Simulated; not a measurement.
# CoMo2B2, r2SCAN: a self-consistent calculation at fixed positions

Program: an electronic-structure code (development build), plane waves with its own PAW datasets. The cell is a known structure type with other elements put in, at an estimated volume. It was generated, and needn't be a real material.

## Input

Lengths are in Å, energies in eV and positions fractional. Keys for the starting density, mixing and convergence are left out.

```yaml
crystal:
  lattice:
    - [0.0, 0.0, 3.199482]
    - [3.556657, -2.288938, 1.599741]
    - [3.556657, 2.288938, -1.599741]
  atoms:
    - { symbol: Co, position: [0.0, 0.0, 0.0] }
    - { symbol: Mo, position: [0.5, 0.7, 0.7] }
    - { symbol: Mo, position: [0.5, 0.3, 0.3] }
    - { symbol: B, position: [0.8, 0.7, 0.3] }
    - { symbol: B, position: [0.2, 0.3, 0.7] }
kpoints:
  mp_grid: { grid: [7, 5, 5], shift: [0.5, 0.5, 0.5] }
magnetization:
  spin_polarized: false
scf:
  occupations: { method: methfessel_paxton, width: 0.0981 }
  lower_state_search: "off"
hamiltonian:
  pseudopotentials: { kind: paw }
  xc: r2scan
basis:
  ecutwfc: 500
```

## Result

- Free energy: -15382.1202 eV per cell, -3076.4240 eV per atom (its zero depends on the PAW datasets)
- Energy extrapolated to zero smearing: -15382.1201 eV per cell
- Valence electrons: 51
- k-points at the start of the run: 54
- Spin: not polarised

Electrons near each atom are the smooth valence density's integral over a sphere (radii in Å: Co 1.39, Mo 1.40, B 1.15). The spheres may overlap, only waves up to 11 Å⁻¹ are summed, and the values aren't ionic charges.

| Atom | Electrons |
|---|---|
| Co 1 | 17.53 |
| Mo 2 | 12.92 |
| Mo 3 | 12.92 |
| B 4 | 3.20 |
| B 5 | 3.20 |

Long-wave Fourier components of the smooth valence density, as its integral over the cell times exp(-iG·r), in electrons:

| h k l | d, Å | Re | Im |
|---|---|---|---|
| 0 0 1 | 3.850 | 6.99 | 0.00 |
| 0 1 0 | 3.850 | 6.99 | 0.00 |
| 0 1 1 | 3.557 | 2.55 | 0.00 |
| 1 0 -1 | 2.918 | 14.4 | 0.00 |
| 1 1 0 | 2.918 | 14.4 | 0.00 |
| 1 0 0 | 2.623 | -0.71 | 0.00 |
| 1 1 -1 | 2.623 | -0.71 | 0.00 |
| 0 1 -1 | 2.289 | 20.2 | 0.00 |
| 1 0 -2 | 2.111 | 18.0 | 0.00 |
| 1 1 1 | 2.111 | 18.0 | 0.00 |
| 1 2 0 | 2.111 | 18.0 | 0.00 |
| 1 -1 -1 | 2.111 | 18.0 | 0.00 |
| 0 1 2 | 2.105 | 17.2 | 0.00 |
| 0 2 1 | 2.105 | 17.2 | 0.00 |

This state isn't known to be the ground state.
